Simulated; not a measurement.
# Re2Co2O8, PBE +U: a self-consistent calculation at fixed positions

Program: an electronic-structure code (development build), plane waves with its own PAW datasets. The cell is a known structure type with other elements put in, at an estimated volume. It was generated, and needn't be a real material.

## Input

Lengths are in Å, energies in eV and positions fractional. Keys for the starting density, mixing and convergence are left out.

```yaml
crystal:
  lattice:
    - [4.74867353, 0.0, 0.0]
    - [0.0, 5.56902692, 0.0]
    - [-0.2420816, 0.0, 5.01784025]
  atoms:
    - { symbol: Re, position: [0.0, 0.16966, 0.25] }
    - { symbol: Re, position: [0.0, 0.83034, 0.75] }
    - { symbol: Co, position: [0.5, 0.6811, 0.25] }
    - { symbol: Co, position: [0.5, 0.3189, 0.75] }
    - { symbol: O, position: [0.2078, 0.1056, 0.9375] }
    - { symbol: O, position: [0.7922, 0.1056, 0.5625] }
    - { symbol: O, position: [0.7922, 0.8944, 0.0625] }
    - { symbol: O, position: [0.2078, 0.8944, 0.4375] }
    - { symbol: O, position: [0.2595, 0.3712, 0.3881] }
    - { symbol: O, position: [0.7405, 0.3712, 0.1119] }
    - { symbol: O, position: [0.7405, 0.6288, 0.6119] }
    - { symbol: O, position: [0.2595, 0.6288, 0.8881] }
kpoints:
  mp_grid: { grid: [4, 3, 4], shift: [0.5, 0.0, 0.0] }
magnetization:
  spin_polarized: true
scf:
  occupations: { method: fermi_dirac }
hamiltonian:
  pseudopotentials: { kind: paw }
  xc: pbe
  hubbard:
    projectors: all-electron-ortho-atomic
    sites: [{ species: Co, l: d, u: 3.29, j: 0.63 }]
basis:
  ecutwfc: 420
```

## Result

- Free energy: -36522.1527 eV per cell, -3043.5127 eV per atom (its zero depends on the PAW datasets)
- Energy extrapolated to zero smearing: -36522.0753 eV per cell
- Valence electrons: 112
- k-points at the start of the run: 24 (the crystal's symmetry wasn't imposed)
- Spin: collinear
- Total spin moment of the cell: about 4.3 μB

Electrons near each atom are the smooth valence density's integral over a sphere (radii in Å: Re 1.40, Co 1.39, O 0.95). The spheres may overlap, only waves up to 11 Å⁻¹ are summed, and the values aren't ionic charges. The spin moments are the program's own, from other spheres that don't overlap.

| Atom | Electrons | Spin moment, μB |
|---|---|---|
| Re 1 | 14.95 | -0.26 |
| Re 2 | 14.95 | -0.26 |
| Co 3 | 16.27 | 2.48 |
| Co 4 | 16.27 | 2.48 |
| O 5 | 5.79 | 0.02 |
| O 6 | 5.79 | 0.02 |
| O 7 | 5.79 | 0.02 |
| O 8 | 5.79 | 0.02 |
| O 9 | 5.77 | 0.00 |
| O 10 | 5.77 | 0.00 |
| O 11 | 5.77 | 0.00 |
| O 12 | 5.77 | 0.00 |

Long-wave Fourier components of the smooth valence density, as its integral over the cell times exp(-iG·r), in electrons:

| h k l | d, Å | Re | Im |
|---|---|---|---|
| 0 1 0 | 5.569 | 1.09 | 0.00 |
| 1 0 0 | 4.743 | -2.48 | 0.00 |
| 0 1 1 | 3.728 | 3.17 | 0.00 |
| 0 1 -1 | 3.728 | -3.21 | 0.00 |
| 1 1 0 | 3.611 | 25.2 | 0.00 |
| 1 -1 0 | 3.611 | 25.2 | 0.00 |
| 1 1 -1 | 2.983 | 34.8 | 0.00 |
| 1 -1 -1 | 2.983 | -34.8 | 0.00 |
| 1 1 1 | 2.881 | -33.9 | 0.00 |
| 1 -1 1 | 2.881 | 33.9 | 0.00 |
| 0 2 0 | 2.784 | -20.2 | 0.00 |
| 0 0 2 | 2.509 | -21.9 | 0.00 |
| 0 2 1 | 2.435 | -12.1 | 0.00 |
| 0 2 -1 | 2.435 | 12.1 | 0.00 |

This state isn't known to be the ground state.
